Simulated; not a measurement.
# Ti8O24Ca8, r2SCAN +U: a self-consistent calculation at fixed positions

Program: an electronic-structure code (development build), plane waves with its own PAW datasets. The cell is a crystal's, with a point defect. It was generated, and needn't be a real material. It carries a charge of -1 e.

## Input

Lengths are in Å, energies in eV and positions fractional. Keys for the starting density, mixing and convergence are left out.

```yaml
crystal:
  lattice:
    - [7.6414918, 0.0, 0.0]
    - [0.0, 7.6414918, 0.0]
    - [0.0, 0.0, 7.6414918]
  atoms:
    - { symbol: Ti, position: [0.0, 0.0, 0.0], spin: 1.0 }
    - { symbol: Ti, position: [0.0, 0.0, 0.5] }
    - { symbol: Ti, position: [0.0, 0.5, 0.0] }
    - { symbol: Ti, position: [0.0, 0.5, 0.5] }
    - { symbol: Ti, position: [0.5, 0.0, 0.0] }
    - { symbol: Ti, position: [0.5, 0.0, 0.5] }
    - { symbol: Ti, position: [0.5, 0.5, 0.0] }
    - { symbol: Ti, position: [0.5, 0.5, 0.5] }
    - { symbol: O, position: [0.267625053, 0.0, 0.0] }
    - { symbol: O, position: [0.25, 0.0, 0.5] }
    - { symbol: O, position: [0.25, 0.5, 0.0] }
    - { symbol: O, position: [0.25, 0.5, 0.5] }
    - { symbol: O, position: [0.732374947, 0.0, 0.0] }
    - { symbol: O, position: [0.75, 0.0, 0.5] }
    - { symbol: O, position: [0.75, 0.5, 0.0] }
    - { symbol: O, position: [0.75, 0.5, 0.5] }
    - { symbol: O, position: [0.0, 0.267625053, 0.0] }
    - { symbol: O, position: [0.0, 0.25, 0.5] }
    - { symbol: O, position: [0.0, 0.732374947, 0.0] }
    - { symbol: O, position: [0.0, 0.75, 0.5] }
    - { symbol: O, position: [0.5, 0.25, 0.0] }
    - { symbol: O, position: [0.5, 0.25, 0.5] }
    - { symbol: O, position: [0.5, 0.75, 0.0] }
    - { symbol: O, position: [0.5, 0.75, 0.5] }
    - { symbol: O, position: [0.0, 0.0, 0.267625053] }
    - { symbol: O, position: [0.0, 0.0, 0.732374947] }
    - { symbol: O, position: [0.0, 0.5, 0.25] }
    - { symbol: O, position: [0.0, 0.5, 0.75] }
    - { symbol: O, position: [0.5, 0.0, 0.25] }
    - { symbol: O, position: [0.5, 0.0, 0.75] }
    - { symbol: O, position: [0.5, 0.5, 0.25] }
    - { symbol: O, position: [0.5, 0.5, 0.75] }
    - { symbol: Ca, position: [0.25, 0.25, 0.25] }
    - { symbol: Ca, position: [0.25, 0.25, 0.75] }
    - { symbol: Ca, position: [0.25, 0.75, 0.25] }
    - { symbol: Ca, position: [0.25, 0.75, 0.75] }
    - { symbol: Ca, position: [0.75, 0.25, 0.25] }
    - { symbol: Ca, position: [0.75, 0.25, 0.75] }
    - { symbol: Ca, position: [0.75, 0.75, 0.25] }
    - { symbol: Ca, position: [0.75, 0.75, 0.75] }
kpoints:
  mp_grid: { grid: [3, 3, 3], shift: [0.5, 0.5, 0.5] }
magnetization:
  spin_polarized: true
scf:
  occupations: { method: fermi_dirac, width: 0.0214 }
hamiltonian:
  pseudopotentials: { kind: paw }
  xc: r2scan
  hubbard:
    projectors: all-electron-ortho-atomic
    sites: [{ species: Ti, l: d, u_eff: 4.09 }]
basis:
  ecutwfc: 500
total_charge: -1
```

## Result

- Free energy: -48285.2189 eV per cell, -1207.1305 eV per atom (its zero depends on the PAW datasets)
- Energy extrapolated to zero smearing: -48285.2189 eV per cell
- Valence electrons: 321
- k-points at the start of the run: 14 (the crystal's symmetry wasn't imposed)
- Spin: collinear

Electrons near each atom are the smooth valence density's integral over a sphere (radii in Å: Ti 1.40, O 0.95, Ca 1.40). The spheres may overlap, only waves up to 11 Å⁻¹ are summed, and the values aren't ionic charges. The spin moments are the program's own, from other spheres that don't overlap.

| Atom | Electrons | Spin moment, μB |
|---|---|---|
| Ti 1 | 11.45 | 0.71 |
| Ti 2 | 13.02 | 0.01 |
| Ti 3 | 13.02 | 0.01 |
| Ti 4 | 12.38 | 0.00 |
| Ti 5 | 13.03 | 0.01 |
| Ti 6 | 12.38 | 0.00 |
| Ti 7 | 12.38 | 0.00 |
| Ti 8 | 12.38 | 0.00 |
| O 9 | 5.86 | 0.00 |
| O 10 | 5.84 | 0.00 |
| O 11 | 5.84 | 0.00 |
| O 12 | 5.84 | 0.00 |
| O 13 | 5.86 | 0.00 |
| O 14 | 5.84 | 0.00 |
| O 15 | 5.84 | 0.00 |
| O 16 | 5.84 | 0.00 |
| O 17 | 5.87 | -0.01 |
| O 18 | 5.85 | 0.00 |
| O 19 | 5.87 | -0.01 |
| O 20 | 5.85 | 0.00 |
| O 21 | 5.84 | 0.00 |
| O 22 | 5.84 | 0.00 |
| O 23 | 5.84 | 0.00 |
| O 24 | 5.84 | 0.00 |
| O 25 | 5.87 | -0.01 |
| O 26 | 5.87 | -0.01 |
| O 27 | 5.85 | 0.00 |
| O 28 | 5.85 | 0.00 |
| O 29 | 5.84 | 0.00 |
| O 30 | 5.84 | 0.00 |
| O 31 | 5.84 | 0.00 |
| O 32 | 5.84 | 0.00 |
| Ca 33 | 8.36 | 0.00 |
| Ca 34 | 8.36 | 0.00 |
| Ca 35 | 8.36 | 0.00 |
| Ca 36 | 8.36 | 0.00 |
| Ca 37 | 8.36 | 0.00 |
| Ca 38 | 8.36 | 0.00 |
| Ca 39 | 8.36 | 0.00 |
| Ca 40 | 8.36 | 0.00 |

Long-wave Fourier components of the smooth valence density, as the integral over the cell of the density times exp(-iG·r), in electrons:

| h k l | d, Å | Re | Im |
|---|---|---|---|
| 0 0 1 | 7.641 | -1.18 | 0.00 |
| 0 1 0 | 7.641 | -1.18 | 0.00 |
| 1 0 0 | 7.641 | -1.22 | 0.00 |
| 0 1 1 | 5.403 | -2.48 | 0.00 |
| 0 1 -1 | 5.403 | -2.44 | 0.00 |
| 1 0 1 | 5.403 | -2.48 | 0.00 |
| 1 0 -1 | 5.403 | -2.48 | 0.00 |
| 1 1 0 | 5.403 | -2.48 | 0.00 |
| 1 -1 0 | 5.403 | -2.48 | 0.00 |
| 1 1 1 | 4.412 | -3.56 | 0.00 |
| 1 1 -1 | 4.412 | -3.53 | 0.00 |
| 1 -1 1 | 4.412 | -3.53 | 0.00 |
| 1 -1 -1 | 4.412 | -3.56 | 0.00 |
| 0 0 2 | 3.821 | 55.2 | 0.00 |

This state isn't known to be the ground state.
